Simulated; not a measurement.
# Tl2Au6Rb4, r2SCAN: a self-consistent calculation at fixed positions

Program: an electronic-structure code (development build), plane waves with its own PAW datasets. The cell is disordered. It was generated, and needn't be a real material.

## Input

Lengths are in Å, energies in eV and positions fractional. Keys for the starting density, mixing and convergence are left out.

```yaml
crystal:
  lattice:
    - [7.564251, -0.411932, -0.060777]
    - [-0.44412, 6.049845, 0.215045]
    - [-1.345675, 0.053515, 7.608634]
  atoms:
    - { symbol: Tl, position: [0.065743, 0.07445, 0.785013] }
    - { symbol: Tl, position: [0.063262, 0.109667, 0.399905] }
    - { symbol: Au, position: [0.15183, 0.32553, 0.096232] }
    - { symbol: Au, position: [0.127552, 0.765801, 0.056248] }
    - { symbol: Au, position: [0.073807, 0.713174, 0.588195] }
    - { symbol: Au, position: [0.370454, 0.377618, 0.854189] }
    - { symbol: Au, position: [0.42436, 0.951149, 0.301017] }
    - { symbol: Au, position: [0.735562, 0.129747, 0.496107] }
    - { symbol: Rb, position: [0.475781, 0.912263, 0.75787] }
    - { symbol: Rb, position: [0.760513, 0.73976, 0.209858] }
    - { symbol: Rb, position: [0.424431, 0.452022, 0.453998] }
    - { symbol: Rb, position: [0.806296, 0.447212, 0.822266] }
kpoints:
  mp_grid: { grid: [3, 3, 3], shift: [0.5, 0.0, 0.5] }
magnetization:
  spin_polarized: false
scf:
  occupations: { method: fermi_dirac }
  lower_state_search: "off"
hamiltonian:
  pseudopotentials: { kind: paw }
  xc: r2scan
basis:
  ecutwfc: 500
```

## Result

- Free energy: -115009.5801 eV per cell, -9584.1317 eV per atom (its zero depends on the PAW datasets)
- Energy extrapolated to zero smearing: -115009.5174 eV per cell
- Valence electrons: 176
- k-points at the start of the run: 14
- Spin: not polarised

Electrons near each atom are the smooth valence density's integral over a sphere (radii in Å: Tl 1.40, Au 1.40, Rb 1.40). The spheres may overlap, only waves up to 11 Å⁻¹ are summed, and the values aren't ionic charges.

| Atom | Electrons |
|---|---|
| Tl 1 | 11.43 |
| Tl 2 | 11.40 |
| Au 3 | 17.90 |
| Au 4 | 17.85 |
| Au 5 | 17.87 |
| Au 6 | 17.90 |
| Au 7 | 17.86 |
| Au 8 | 17.91 |
| Rb 9 | 7.52 |
| Rb 10 | 7.50 |
| Rb 11 | 7.54 |
| Rb 12 | 7.54 |

Long-wave Fourier components of the smooth valence density, as its integral over the cell times exp(-iG·r), in electrons:

| h k l | d, Å | Re | Im |
|---|---|---|---|
| 0 0 1 | 7.594 | -5.02 | -0.52 |
| 1 0 0 | 7.395 | 18.8 | -37.0 |
| 0 1 0 | 6.017 | 15.7 | -6.23 |
| 1 0 -1 | 5.840 | 8.67 | -31.3 |
| 1 -1 0 | 4.968 | -3.10 | -1.19 |
| 1 0 1 | 4.884 | 3.47 | -22.8 |
| 0 1 1 | 4.792 | -17.5 | -15.3 |
| 0 1 -1 | 4.644 | -31.4 | 15.5 |
| 1 -1 -1 | 4.465 | 9.75 | -11.8 |
| 1 1 0 | 4.416 | 3.56 | 16.5 |
| 1 1 -1 | 3.961 | -3.28 | -23.8 |
| 1 -1 1 | 3.905 | 27.4 | 5.23 |
| 0 0 2 | 3.797 | 6.99 | 4.75 |
| 2 0 0 | 3.698 | 7.85 | -17.4 |

This state isn't known to be the ground state.
